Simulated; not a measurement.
# CaCd2, a composed functional: a self-consistent calculation at fixed positions

Program: an electronic-structure code (development build), plane waves with its own PAW datasets. The cell is a crystal's, with a point defect. It was generated, and needn't be a real material.

## Input

Lengths are in Å, energies in eV and positions fractional. Keys for the starting density, mixing and convergence are left out.

```yaml
crystal:
  lattice:
    - [4.777016, -0.000121, -0.138011]
    - [-0.000121, 4.514234, -0.096282]
    - [-0.138011, -0.096282, 4.553291]
  atoms:
    - { symbol: Ca, position: [0.076454, 0.018461, 0.089221] }
    - { symbol: Cd, position: [0.543729, 0.065319, 0.411615] }
    - { symbol: Cd, position: [0.530645, 0.482238, 0.978514] }
kpoints:
  mp_grid: { grid: [4, 4, 4], shift: [0.0, 0.5, 0.0] }
magnetization:
  spin_polarized: false
scf:
  occupations: { method: fermi_dirac }
  lower_state_search: "off"
hamiltonian:
  pseudopotentials: { kind: paw }
  xc:
    exchange: { pbe: { weight: 1.0, kappa: 0.922, mu: 0.1408 } }
    correlation: pbesol
basis:
  ecutwfc: 420
```

## Result

- Free energy: -18198.0191 eV per cell, -6066.0064 eV per atom (its zero depends on the PAW datasets)
- Energy extrapolated to zero smearing: -18197.9894 eV per cell
- Valence electrons: 50
- k-points at the start of the run: 32
- Spin: not polarised

Electrons near each atom are the smooth valence density's integral over a sphere (radii in Å: Ca 1.40, Cd 1.40). The spheres may overlap, only waves up to 11 Å⁻¹ are summed, and the values aren't ionic charges.

| Atom | Electrons |
|---|---|
| Ca 1 | 8.45 |
| Cd 2 | 18.81 |
| Cd 3 | 18.72 |

Long-wave Fourier components of the smooth valence density, as its integral over the cell times exp(-iG·r), in electrons:

| h k l | d, Å | Re | Im |
|---|---|---|---|
| 1 0 0 | 4.771 | -26.2 | 4.30 |
| 0 0 1 | 4.544 | 8.50 | -10.4 |
| 0 1 0 | 4.511 | 5.93 | -9.29 |
| 1 0 -1 | 3.392 | 2.07 | -5.58 |
| 1 -1 0 | 3.281 | 4.98 | -8.29 |
| 1 1 0 | 3.275 | 7.98 | 4.50 |
| 0 1 -1 | 3.272 | -16.8 | 14.6 |
| 1 0 1 | 3.197 | 2.37 | -0.26 |
| 0 1 1 | 3.136 | -22.5 | -9.06 |
| 1 1 -1 | 2.752 | 21.6 | -14.7 |
| 1 -1 -1 | 2.673 | 27.4 | -9.24 |
| 1 -1 1 | 2.648 | 24.5 | 1.75 |
| 1 1 1 | 2.571 | 25.7 | -5.32 |
| 2 0 0 | 2.385 | 22.4 | -13.6 |

This state isn't known to be the ground state.
